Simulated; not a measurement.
# F24Re4K8, r2SCAN: a self-consistent calculation at fixed positions

Program: an electronic-structure code (development build), plane waves with its own PAW datasets. The cell is a slab in vacuum. It was generated, and needn't be a real material.

## Input

Lengths are in Å, energies in eV and positions fractional. Keys for the starting density, mixing and convergence are left out.

```yaml
crystal:
  lattice:
    - [5.810875, 0.0, 0.0]
    - [2.764023, -5.14103, 0.0]
    - [0.0, 0.0, 31.007204]
  atoms:
    - { symbol: F, position: [0.67844, 0.16873, 0.037208] }
    - { symbol: F, position: [0.657261, 0.124218, 0.194079] }
    - { symbol: F, position: [0.5809, 0.151557, 0.341605] }
    - { symbol: F, position: [0.550442, 0.102301, 0.492589] }
    - { symbol: F, position: [0.123735, 0.175088, 0.040035] }
    - { symbol: F, position: [0.117867, 0.176359, 0.196634] }
    - { symbol: F, position: [0.056178, 0.127824, 0.344559] }
    - { symbol: F, position: [0.031704, 0.088674, 0.500295] }
    - { symbol: F, position: [0.151236, 0.662613, 0.043837] }
    - { symbol: F, position: [0.111871, 0.654777, 0.190019] }
    - { symbol: F, position: [0.06719, 0.620357, 0.353359] }
    - { symbol: F, position: [0.022537, 0.671239, 0.492229] }
    - { symbol: F, position: [0.302133, 0.850244, 0.113919] }
    - { symbol: F, position: [0.256868, 0.813353, 0.259198] }
    - { symbol: F, position: [0.218611, 0.828571, 0.41219] }
    - { symbol: F, position: [0.131553, 0.853266, 0.563066] }
    - { symbol: F, position: [0.80181, 0.319359, 0.110167] }
    - { symbol: F, position: [0.750597, 0.330454, 0.255545] }
    - { symbol: F, position: [0.772879, 0.241562, 0.414797] }
    - { symbol: F, position: [0.652097, 0.301851, 0.563024] }
    - { symbol: F, position: [0.84111, 0.811502, 0.11282] }
    - { symbol: F, position: [0.747688, 0.883303, 0.266701] }
    - { symbol: F, position: [0.772031, 0.737488, 0.411093] }
    - { symbol: F, position: [0.687001, 0.808701, 0.574281] }
    - { symbol: Re, position: [0.943463, 0.030794, 0.065755] }
    - { symbol: Re, position: [0.936624, 0.996076, 0.22686] }
    - { symbol: Re, position: [0.893305, 0.998228, 0.381216] }
    - { symbol: Re, position: [0.829678, 0.98213, 0.52912] }
    - { symbol: K, position: [0.325464, 0.352494, 0.119491] }
    - { symbol: K, position: [0.26613, 0.33402, 0.276133] }
    - { symbol: K, position: [0.207957, 0.349262, 0.425948] }
    - { symbol: K, position: [0.165059, 0.320635, 0.571402] }
    - { symbol: K, position: [0.666549, 0.688292, 0.032797] }
    - { symbol: K, position: [0.675929, 0.627438, 0.186974] }
    - { symbol: K, position: [0.638088, 0.653298, 0.3373] }
    - { symbol: K, position: [0.520594, 0.696398, 0.4837] }
kpoints:
  mp_grid: { grid: [4, 4, 1], shift: [0.5, 0.5, 0.0] }
magnetization:
  spin_polarized: false
scf:
  occupations: { method: fermi_dirac }
  lower_state_search: "off"
hamiltonian:
  pseudopotentials: { kind: paw }
  xc: r2scan
basis:
  ecutwfc: 500
```

## Result

- Free energy: -75311.1204 eV per cell, -2091.9756 eV per atom (its zero depends on the PAW datasets)
- Energy extrapolated to zero smearing: -75310.5241 eV per cell
- Valence electrons: 300
- k-points at the start of the run: 8
- Spin: not polarised

Electrons near each atom are the smooth valence density's integral over a sphere (radii in Å: F 0.96, Re 1.40, K 1.40). The spheres may overlap, only waves up to 11 Å⁻¹ are summed, and the values aren't ionic charges.

| Atom | Electrons |
|---|---|
| F 1 | 7.01 |
| F 2 | 6.85 |
| F 3 | 6.74 |
| F 4 | 6.84 |
| F 5 | 6.83 |
| F 6 | 6.72 |
| F 7 | 6.79 |
| F 8 | 6.85 |
| F 9 | 6.73 |
| F 10 | 6.71 |
| F 11 | 6.74 |
| F 12 | 6.76 |
| F 13 | 6.67 |
| F 14 | 6.76 |
| F 15 | 6.78 |
| F 16 | 6.80 |
| F 17 | 6.72 |
| F 18 | 6.77 |
| F 19 | 7.00 |
| F 20 | 6.75 |
| F 21 | 6.67 |
| F 22 | 6.75 |
| F 23 | 6.73 |
| F 24 | 6.69 |
| Re 25 | 14.93 |
| Re 26 | 14.40 |
| Re 27 | 15.01 |
| Re 28 | 14.71 |
| K 29 | 7.81 |
| K 30 | 7.81 |
| K 31 | 7.84 |
| K 32 | 7.79 |
| K 33 | 7.80 |
| K 34 | 7.83 |
| K 35 | 7.85 |
| K 36 | 7.84 |

Long-wave Fourier components of the smooth valence density, as the integral over the cell of the density times exp(-iG·r), in electrons:

| h k l | d, Å | Re | Im |
|---|---|---|---|
| 0 0 1 | 31.007 | -49.9 | -141 |
| 0 0 2 | 15.504 | 41.9 | -29.4 |
| 0 0 3 | 10.336 | -25.2 | -18.1 |
| 0 0 4 | 7.752 | 13.5 | -43.5 |
| 0 0 5 | 6.201 | 11.6 | -4.09 |
| 0 0 6 | 5.168 | -26.9 | -65.1 |
| 0 1 0 | 5.141 | 50.1 | 3.27 |
| 1 0 0 | 5.118 | 49.0 | 34.2 |
| 0 1 1 | 5.072 | -13.9 | -25.9 |
| 0 1 -1 | 5.072 | -13.4 | 13.8 |
| 1 0 1 | 5.050 | 9.75 | -35.0 |
| 1 0 -1 | 5.050 | -18.0 | 15.2 |
| 1 1 0 | 4.999 | 32.7 | 30.8 |
| 1 1 1 | 4.935 | 16.2 | -35.9 |

This state isn't known to be the ground state.
